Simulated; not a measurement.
# Mn4C4O12, PBE +U: a self-consistent calculation at fixed positions

Program: an electronic-structure code (development build), plane waves with its own PAW datasets. The cell matches entry 9007690 of the Crystallography Open Database, at 1.003 times its volume per atom.

## Input

Lengths are in Å, energies in eV and positions fractional. Keys for the starting density, mixing and convergence are left out.

```yaml
crystal:
  lattice:
    - [0.0, 2.75756903, 10.4339265]
    - [-2.38812092, -1.37878452, 10.4339265]
    - [2.38812092, -1.37878452, 10.4339265]
  atoms:
    - { symbol: Mn, position: [0.0, 0.0, 0.0] }
    - { symbol: Mn, position: [0.5, 0.5, 0.5] }
    - { symbol: Mn, position: [0.25, 0.25, 0.25] }
    - { symbol: Mn, position: [0.75, 0.75, 0.75] }
    - { symbol: C, position: [0.125, 0.125, 0.125] }
    - { symbol: C, position: [0.625, 0.625, 0.625] }
    - { symbol: C, position: [0.375, 0.375, 0.375] }
    - { symbol: C, position: [0.875, 0.875, 0.875] }
    - { symbol: O, position: [0.125, 0.85525, 0.39475] }
    - { symbol: O, position: [0.625, 0.35525, 0.89475] }
    - { symbol: O, position: [0.39475, 0.125, 0.85525] }
    - { symbol: O, position: [0.89475, 0.625, 0.35525] }
    - { symbol: O, position: [0.35525, 0.89475, 0.625] }
    - { symbol: O, position: [0.85525, 0.39475, 0.125] }
    - { symbol: O, position: [0.375, 0.64475, 0.10525] }
    - { symbol: O, position: [0.875, 0.14475, 0.60525] }
    - { symbol: O, position: [0.10525, 0.375, 0.64475] }
    - { symbol: O, position: [0.60525, 0.875, 0.14475] }
    - { symbol: O, position: [0.14475, 0.60525, 0.875] }
    - { symbol: O, position: [0.64475, 0.10525, 0.375] }
kpoints:
  mp_grid: { grid: [5, 5, 5], shift: [0.5, 0.5, 0.5] }
magnetization:
  spin_polarized: true
scf:
  occupations: { method: fermi_dirac }
hamiltonian:
  pseudopotentials: { kind: paw }
  xc: pbe
  hubbard:
    projectors: all-electron-ortho-atomic
    sites: [{ species: Mn, l: d, u_eff: 1.59 }]
basis:
  ecutwfc: 420
```

## Result

- Free energy: -23406.1374 eV per cell, -1170.3069 eV per atom (its zero depends on the PAW datasets)
- Energy extrapolated to zero smearing: -23406.1374 eV per cell
- Valence electrons: 148
- k-points at the start of the run: 63 (the crystal's symmetry wasn't imposed)
- Spin: collinear
- Total spin moment of the cell: about 0.0 μB

Electrons near each atom are the smooth valence density's integral over a sphere (radii in Å: Mn 1.40, C 1.06, O 0.95). The spheres may overlap, only waves up to 11 Å⁻¹ are summed, and the values aren't ionic charges. The spin moments are the program's own, from other spheres that don't overlap.

| Atom | Electrons | Spin moment, μB |
|---|---|---|
| Mn 1 | 14.03 | -4.23 |
| Mn 2 | 14.03 | -4.23 |
| Mn 3 | 14.03 | 4.23 |
| Mn 4 | 14.03 | 4.23 |
| C 5 | 5.94 | 0.00 |
| C 6 | 5.94 | 0.00 |
| C 7 | 5.94 | 0.00 |
| C 8 | 5.94 | 0.00 |
| O 9 | 5.98 | 0.00 |
| O 10 | 5.98 | 0.00 |
| O 11 | 5.98 | 0.00 |
| O 12 | 5.98 | 0.00 |
| O 13 | 5.98 | 0.00 |
| O 14 | 5.98 | 0.00 |
| O 15 | 5.98 | 0.00 |
| O 16 | 5.98 | 0.00 |
| O 17 | 5.98 | 0.00 |
| O 18 | 5.98 | 0.00 |
| O 19 | 5.98 | 0.00 |
| O 20 | 5.98 | 0.00 |

Long-wave Fourier components of the smooth valence density, as its integral over the cell times exp(-iG·r), in electrons:

| h k l | d, Å | Re | Im |
|---|---|---|---|
| 2 1 1 | 3.657 | 21.0 | 0.00 |
| 1 1 2 | 3.657 | 21.0 | 0.00 |
| 1 2 1 | 3.657 | 21.0 | 0.00 |
| 2 3 3 | 2.842 | 60.4 | 0.00 |
| 3 2 3 | 2.842 | 60.4 | 0.00 |
| 3 3 2 | 2.842 | 60.4 | 0.00 |
| 4 4 4 | 2.608 | -17.7 | 0.00 |
| 1 0 -1 | 2.388 | 23.2 | 0.00 |
| 1 -1 0 | 2.388 | 23.2 | 0.00 |
| 0 1 -1 | 2.388 | 23.2 | 0.00 |
| 1 2 3 | 2.171 | 30.1 | 0.00 |
| 1 3 2 | 2.171 | -30.1 | 0.00 |
| 3 1 2 | 2.171 | 30.1 | 0.00 |
| 3 2 1 | 2.171 | -30.1 | 0.00 |

This state isn't known to be the ground state.
